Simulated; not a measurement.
# Cs2O2Ni, a composed functional: a self-consistent calculation at fixed positions

Program: an electronic-structure code (development build), plane waves with its own PAW datasets. The cell is a known structure type with other elements put in, then strained and with its atoms displaced. It was generated, and needn't be a real material.

## Input

Lengths are in Å, energies in eV and positions fractional. Keys for the starting density, mixing and convergence are left out.

```yaml
crystal:
  lattice:
    - [-0.004179, 4.344017, -0.002451]
    - [4.346937, -0.004179, -0.057151]
    - [2.26155, 2.173786, -6.865631]
  atoms:
    - { symbol: Cs, position: [0.332879, 0.340229, 0.315591] }
    - { symbol: Cs, position: [0.644257, 0.657241, 0.689721] }
    - { symbol: O, position: [0.122611, 0.12703, 0.742047] }
    - { symbol: O, position: [0.863925, 0.877785, 0.246673] }
    - { symbol: Ni, position: [0.004479, 0.013253, 0.002473], spin: 2.0 }
kpoints:
  mp_grid: { grid: [4, 5, 3], shift: [0.5, 0.5, 0.5] }
magnetization:
  spin_polarized: true
scf:
  occupations: { method: fermi_dirac }
hamiltonian:
  pseudopotentials: { kind: paw }
  xc: { exchange: r2scan, correlation: pbe }
basis:
  ecutwfc: 500
```

## Result

- Free energy: -18353.7419 eV per cell, -3670.7484 eV per atom (its zero depends on the PAW datasets)
- Energy extrapolated to zero smearing: -18353.7419 eV per cell
- Valence electrons: 48
- k-points at the start of the run: 30
- Spin: collinear
- Total spin moment of the cell: about 2.0 μB

Electrons near each atom are the smooth valence density's integral over a sphere (radii in Å: Cs 1.40, O 0.95, Ni 1.38). The spheres may overlap, only waves up to 11 Å⁻¹ are summed, and the values aren't ionic charges. The spin moments are the program's own, from other spheres that don't overlap.

| Atom | Electrons | Spin moment, μB |
|---|---|---|
| Cs 1 | 6.72 | 0.00 |
| Cs 2 | 6.72 | 0.00 |
| O 3 | 5.62 | 0.28 |
| O 4 | 5.69 | 0.30 |
| Ni 5 | 18.39 | 1.31 |

Long-wave Fourier components of the smooth valence density, as its integral over the cell times exp(-iG·r), in electrons:

| h k l | d, Å | Re | Im |
|---|---|---|---|
| 0 0 1 | 6.834 | 11.3 | -0.15 |
| 0 1 1 | 4.173 | 17.1 | -1.30 |
| 1 0 1 | 4.141 | 17.5 | -0.36 |
| 1 0 0 | 4.139 | 17.1 | -0.52 |
| 0 1 0 | 4.110 | 17.4 | -1.43 |
| 0 0 2 | 3.417 | -0.99 | -0.99 |
| 0 1 2 | 3.187 | 13.4 | -2.13 |
| 1 0 2 | 3.146 | 13.5 | -1.32 |
| 1 0 -1 | 3.142 | 13.2 | 0.33 |
| 0 1 -1 | 3.104 | 13.3 | -0.45 |
| 1 -1 0 | 3.075 | 29.1 | 1.68 |
| 1 1 1 | 3.069 | 28.9 | -0.74 |
| 1 -1 -1 | 2.823 | 10.6 | 0.76 |
| 1 1 2 | 2.821 | 10.8 | -1.96 |

This state isn't known to be the ground state.
